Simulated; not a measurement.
# EuRh, a composed functional: a self-consistent calculation at fixed positions

Program: an electronic-structure code (development build), plane waves with its own PAW datasets. The cell is a known structure type with other elements put in, then strained and with its atoms displaced. It was generated, and needn't be a real material.

## Input

Lengths are in Å, energies in eV and positions fractional. Keys for the starting density, mixing and convergence are left out.

```yaml
crystal:
  lattice:
    - [3.30627, 8.0e-05, -0.000796]
    - [8.0e-05, 3.307142, -0.001032]
    - [-0.000988, -0.001281, 4.104134]
  atoms:
    - { symbol: Eu, position: [0.017672, 0.018152, 0.979876] }
    - { symbol: Rh, position: [0.516365, 0.517444, 0.50993] }
kpoints:
  mp_grid: { grid: [3, 3, 3], shift: [0, 0, 0] }
magnetization:
  spin_polarized: false
scf:
  occupations: { method: fermi_dirac }
hamiltonian:
  pseudopotentials: { kind: paw }
  xc:
    exchange: pbe
    correlation: pbe
    exx: [{ coeff: 0.203, omega: 1.022 }, { coeff: 0.054 }]
basis:
  ecutwfc: 420
```

## Result

The hybrid ran on the mesh above. Its free energy and density were then corrected to a 5×5×5 mesh, by adding the change that a PBE run showed between the two meshes.

- Free energy: -15165.5153 eV per cell, -7582.7576 eV per atom (its zero depends on the PAW datasets)
- Valence electrons: 34
- k-points at the start of the run: 14
- Spin: not polarised

Electrons near each atom are the smooth valence density's integral over a sphere (radii in Å: Eu 1.40, Rh 1.40). The spheres may overlap, only waves up to 11 Å⁻¹ are summed, and the values aren't ionic charges.

| Atom | Electrons |
|---|---|
| Eu 1 | 14.71 |
| Rh 2 | 16.12 |

Long-wave Fourier components of the smooth valence density, as its integral over the cell times exp(-iG·r), in electrons:

| h k l | d, Å | Re | Im |
|---|---|---|---|
| 0 0 1 | 4.104 | -1.36 | 2.37 |
| 0 1 0 | 3.307 | -1.22 | 0.09 |
| 1 0 0 | 3.306 | -1.23 | 0.04 |
| 0 1 -1 | 2.576 | 17.2 | -2.36 |
| 1 0 -1 | 2.575 | 17.2 | -2.27 |
| 0 1 1 | 2.574 | 17.3 | -1.50 |
| 1 0 1 | 2.574 | 17.2 | -1.41 |
| 1 1 0 | 2.338 | 15.2 | -3.38 |
| 1 -1 0 | 2.338 | 15.6 | 0.08 |
| 0 0 2 | 2.052 | 12.7 | 0.65 |
| 1 1 -1 | 2.032 | -1.05 | -1.05 |
| 1 -1 1 | 2.032 | -0.82 | 1.15 |
| 1 -1 -1 | 2.031 | -0.81 | -1.20 |
| 1 1 1 | 2.031 | -0.56 | 1.24 |

A later search on this cell and these settings reached a state 14 meV per atom lower, so the state above isn't the ground state.
